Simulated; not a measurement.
# Zn6Nb5Ga3, PBE: a self-consistent calculation at fixed positions

Program: an electronic-structure code (development build), plane waves with its own PAW datasets. The cell is a stack of two films. It was generated, and needn't be a real material.

## Input

Lengths are in Å, energies in eV and positions fractional. Keys for the starting density, mixing and convergence are left out.

```yaml
crystal:
  lattice:
    - [4.145004, -0.022138, -0.015961]
    - [-0.59108, 3.409139, 0.02195]
    - [-0.056727, 0.085493, 14.650353]
  atoms:
    - { symbol: Zn, position: [0.958755, 0.147119, 0.066216] }
    - { symbol: Zn, position: [0.955739, 0.13632, 0.334709] }
    - { symbol: Zn, position: [0.449291, 0.130692, 0.200117] }
    - { symbol: Zn, position: [0.452338, 0.12432, 0.47161] }
    - { symbol: Zn, position: [0.948528, 0.619874, 0.20086] }
    - { symbol: Zn, position: [0.960516, 0.637966, 0.467195] }
    - { symbol: Nb, position: [0.454191, 0.638015, 0.067413] }
    - { symbol: Nb, position: [0.463883, 0.630281, 0.336437] }
    - { symbol: Nb, position: [0.948307, 0.673738, 0.626407] }
    - { symbol: Nb, position: [0.513151, 0.934474, 0.755101] }
    - { symbol: Nb, position: [0.069099, 0.22989, 0.887673] }
    - { symbol: Ga, position: [0.371662, 0.364063, 0.643359] }
    - { symbol: Ga, position: [0.939983, 0.673596, 0.780035] }
    - { symbol: Ga, position: [0.498826, 0.923259, 0.911856] }
kpoints:
  mp_grid: { grid: [5, 5, 2], shift: [0.5, 0.5, 0.0] }
magnetization:
  spin_polarized: false
scf:
  occupations: { method: fermi_dirac }
  lower_state_search: "off"
hamiltonian:
  pseudopotentials: { kind: paw }
  xc: pbe
basis:
  ecutwfc: 420
```

## Result

- Free energy: -54013.5717 eV per cell, -3858.1123 eV per atom (its zero depends on the PAW datasets)
- Energy extrapolated to zero smearing: -54013.4228 eV per cell
- Valence electrons: 176
- k-points at the start of the run: 26
- Spin: not polarised

Electrons near each atom are the smooth valence density's integral over a sphere (radii in Å: Zn 1.40, Nb 1.40, Ga 1.40). The spheres may overlap, only waves up to 11 Å⁻¹ are summed, and the values aren't ionic charges.

| Atom | Electrons |
|---|---|
| Zn 1 | 11.73 |
| Zn 2 | 11.79 |
| Zn 3 | 11.77 |
| Zn 4 | 11.46 |
| Zn 5 | 11.62 |
| Zn 6 | 11.71 |
| Nb 7 | 11.51 |
| Nb 8 | 11.55 |
| Nb 9 | 11.91 |
| Nb 10 | 12.14 |
| Nb 11 | 11.83 |
| Ga 12 | 12.99 |
| Ga 13 | 13.53 |
| Ga 14 | 13.01 |

Long-wave Fourier components of the smooth valence density, as its integral over the cell times exp(-iG·r), in electrons:

| h k l | d, Å | Re | Im |
|---|---|---|---|
| 0 0 1 | 14.649 | 0.35 | 1.20 |
| 0 0 2 | 7.325 | -11.6 | 2.52 |
| 0 0 3 | 4.883 | -3.09 | -7.28 |
| 1 0 0 | 4.080 | 1.21 | -3.84 |
| 1 0 -1 | 3.936 | -4.59 | 1.13 |
| 1 0 1 | 3.925 | 0.23 | 0.23 |
| 0 0 4 | 3.662 | -7.80 | 5.82 |
| 1 0 -2 | 3.573 | 0.75 | -4.73 |
| 1 0 2 | 3.556 | -5.10 | -3.08 |
| 0 1 0 | 3.406 | 3.55 | 5.78 |
| 0 1 1 | 3.326 | 3.50 | -1.76 |
| 0 1 -1 | 3.309 | 23.0 | -1.78 |
| 1 0 -3 | 3.140 | -12.5 | 0.30 |
| 1 0 3 | 3.123 | 2.45 | -7.35 |

This state isn't known to be the ground state.
